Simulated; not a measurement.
# O7Ba2Cu3Pr, PBE: a self-consistent calculation at fixed positions

Program: an electronic-structure code (development build), plane waves with its own PAW datasets. The cell matches entry 1534701 of the Crystallography Open Database, at 1.038 times its volume per atom.

## Input

Lengths are in Å, energies in eV and positions fractional. Keys for the starting density, mixing and convergence are left out.

```yaml
crystal:
  lattice:
    - [3.91435, 0.0, 0.0]
    - [0.0, 3.98068, 0.0]
    - [0.0, 0.0, 11.873482]
  atoms:
    - { symbol: O, position: [0.0, 0.0, 0.1581] }
    - { symbol: O, position: [0.0, 0.0, 0.8419] }
    - { symbol: O, position: [0.5, 0.0, 0.3739] }
    - { symbol: O, position: [0.5, 0.0, 0.6261] }
    - { symbol: Ba, position: [0.5, 0.5, 0.188] }
    - { symbol: Ba, position: [0.5, 0.5, 0.812] }
    - { symbol: Cu, position: [0.0, 0.0, 0.0] }
    - { symbol: O, position: [0.0, 0.5, 0.0] }
    - { symbol: Pr, position: [0.5, 0.5, 0.5] }
    - { symbol: O, position: [0.0, 0.5, 0.3726] }
    - { symbol: O, position: [0.0, 0.5, 0.6274] }
    - { symbol: Cu, position: [0.0, 0.0, 0.3485] }
    - { symbol: Cu, position: [0.0, 0.0, 0.6515] }
kpoints:
  mp_grid: { grid: [5, 5, 2], shift: [0.5, 0.0, 0.5] }
magnetization:
  spin_polarized: false
scf:
  occupations: { method: fermi_dirac }
  lower_state_search: "off"
hamiltonian:
  pseudopotentials: { kind: paw }
  xc: pbe
basis:
  ecutwfc: 420
```

## Result

- Free energy: -42687.2408 eV per cell, -3283.6339 eV per atom (its zero depends on the PAW datasets)
- Energy extrapolated to zero smearing: -42687.0139 eV per cell
- Valence electrons: 132
- k-points at the start of the run: 9
- Spin: not polarised

Electrons near each atom are the smooth valence density's integral over a sphere (radii in Å: O 0.95, Ba 1.40, Cu 1.40, Pr 1.40). The spheres may overlap, only waves up to 11 Å⁻¹ are summed, and the values aren't ionic charges.

| Atom | Electrons |
|---|---|
| O 1 | 5.60 |
| O 2 | 5.60 |
| O 3 | 5.65 |
| O 4 | 5.65 |
| Ba 5 | 7.39 |
| Ba 6 | 7.39 |
| Cu 7 | 19.11 |
| O 8 | 5.55 |
| Pr 9 | 10.36 |
| O 10 | 5.65 |
| O 11 | 5.65 |
| Cu 12 | 18.92 |
| Cu 13 | 18.92 |

Long-wave Fourier components of the smooth valence density, as its integral over the cell times exp(-iG·r), in electrons:

| h k l | d, Å | Re | Im |
|---|---|---|---|
| 0 0 1 | 11.873 | -12.2 | 0.00 |
| 0 0 2 | 5.937 | 6.23 | 0.00 |
| 0 1 0 | 3.981 | 35.1 | 0.00 |
| 0 0 3 | 3.958 | 39.3 | 0.00 |
| 1 0 0 | 3.914 | 45.6 | 0.00 |
| 0 1 1 | 3.774 | 1.40 | 0.00 |
| 0 1 -1 | 3.774 | 1.40 | 0.00 |
| 1 0 1 | 3.717 | 11.7 | 0.00 |
| 1 0 -1 | 3.717 | 11.7 | 0.00 |
| 0 1 2 | 3.306 | -3.90 | 0.00 |
| 0 1 -2 | 3.306 | -3.90 | 0.00 |
| 1 0 2 | 3.268 | 5.33 | 0.00 |
| 1 0 -2 | 3.268 | 5.33 | 0.00 |
| 0 0 4 | 2.968 | -22.2 | 0.00 |

This state isn't known to be the ground state.
